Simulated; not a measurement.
# Ce4In2Ge4, PBE: a self-consistent calculation at fixed positions

Program: an electronic-structure code (development build), plane waves with its own PAW datasets. The cell is a known structure type with other elements put in, at an estimated volume. It was generated, and needn't be a real material.

## Input

Lengths are in Å, energies in eV and positions fractional. Keys for the starting density, mixing and convergence are left out.

```yaml
crystal:
  lattice:
    - [7.57652631, 0.0, 0.0]
    - [0.0, 7.57652631, 0.0]
    - [0.0, 0.0, 4.32965103]
  atoms:
    - { symbol: Ce, position: [0.17813, 0.67813, 0.5] }
    - { symbol: Ce, position: [0.32187, 0.17813, 0.5] }
    - { symbol: Ce, position: [0.82187, 0.32187, 0.5] }
    - { symbol: Ce, position: [0.67813, 0.82187, 0.5] }
    - { symbol: In, position: [0.0, 0.0, 0.0] }
    - { symbol: In, position: [0.5, 0.5, 0.0] }
    - { symbol: Ge, position: [0.37847, 0.87847, 0.0] }
    - { symbol: Ge, position: [0.12153, 0.37847, 0.0] }
    - { symbol: Ge, position: [0.62153, 0.12153, 0.0] }
    - { symbol: Ge, position: [0.87847, 0.62153, 0.0] }
kpoints:
  mp_grid: { grid: [3, 3, 4], shift: [0.0, 0.0, 0.0] }
magnetization:
  spin_polarized: true
scf:
  occupations: { method: gaussian, width: 0.2149 }
hamiltonian:
  pseudopotentials: { kind: paw }
  xc: pbe
basis:
  ecutwfc: 420
```

## Result

- Free energy: -54684.7591 eV per cell, -5468.4759 eV per atom (its zero depends on the PAW datasets)
- Energy extrapolated to zero smearing: -54684.4803 eV per cell
- Valence electrons: 130
- k-points at the start of the run: 9
- Spin: collinear
- Total spin moment of the cell: about 3.4 μB

Electrons near each atom are the smooth valence density's integral over a sphere (radii in Å: Ce 1.40, In 1.40, Ge 1.40). The spheres may overlap, only waves up to 11 Å⁻¹ are summed, and the values aren't ionic charges. The spin moments are the program's own, from other spheres that don't overlap.

| Atom | Electrons | Spin moment, μB |
|---|---|---|
| Ce 1 | 9.35 | 0.75 |
| Ce 2 | 9.35 | 0.75 |
| Ce 3 | 9.35 | 0.75 |
| Ce 4 | 9.35 | 0.75 |
| In 5 | 11.46 | 0.01 |
| In 6 | 11.46 | 0.01 |
| Ge 7 | 13.03 | -0.01 |
| Ge 8 | 13.03 | -0.01 |
| Ge 9 | 13.03 | -0.01 |
| Ge 10 | 13.03 | -0.01 |

Long-wave Fourier components of the smooth valence density, as its integral over the cell times exp(-iG·r), in electrons:

| h k l | d, Å | Re | Im |
|---|---|---|---|
| 1 1 0 | 5.357 | -10.8 | 0.00 |
| 1 -1 0 | 5.357 | -10.8 | 0.00 |
| 0 0 1 | 4.330 | 36.2 | 0.00 |
| 0 2 0 | 3.788 | 4.25 | 0.00 |
| 2 0 0 | 3.788 | 4.25 | 0.00 |
| 1 2 0 | 3.388 | 13.2 | 0.00 |
| 1 -2 0 | 3.388 | -13.2 | 0.00 |
| 2 1 0 | 3.388 | -13.2 | 0.00 |
| 2 -1 0 | 3.388 | 13.2 | 0.00 |
| 1 1 1 | 3.367 | -0.74 | 0.00 |
| 1 1 -1 | 3.367 | -0.74 | 0.00 |
| 1 -1 1 | 3.367 | -0.74 | 0.00 |
| 1 -1 -1 | 3.367 | -0.74 | 0.00 |
| 0 2 1 | 2.851 | 26.2 | 0.00 |

This state isn't known to be the ground state. An open f shell has many self-consistent states, and a run often ends in a higher one.
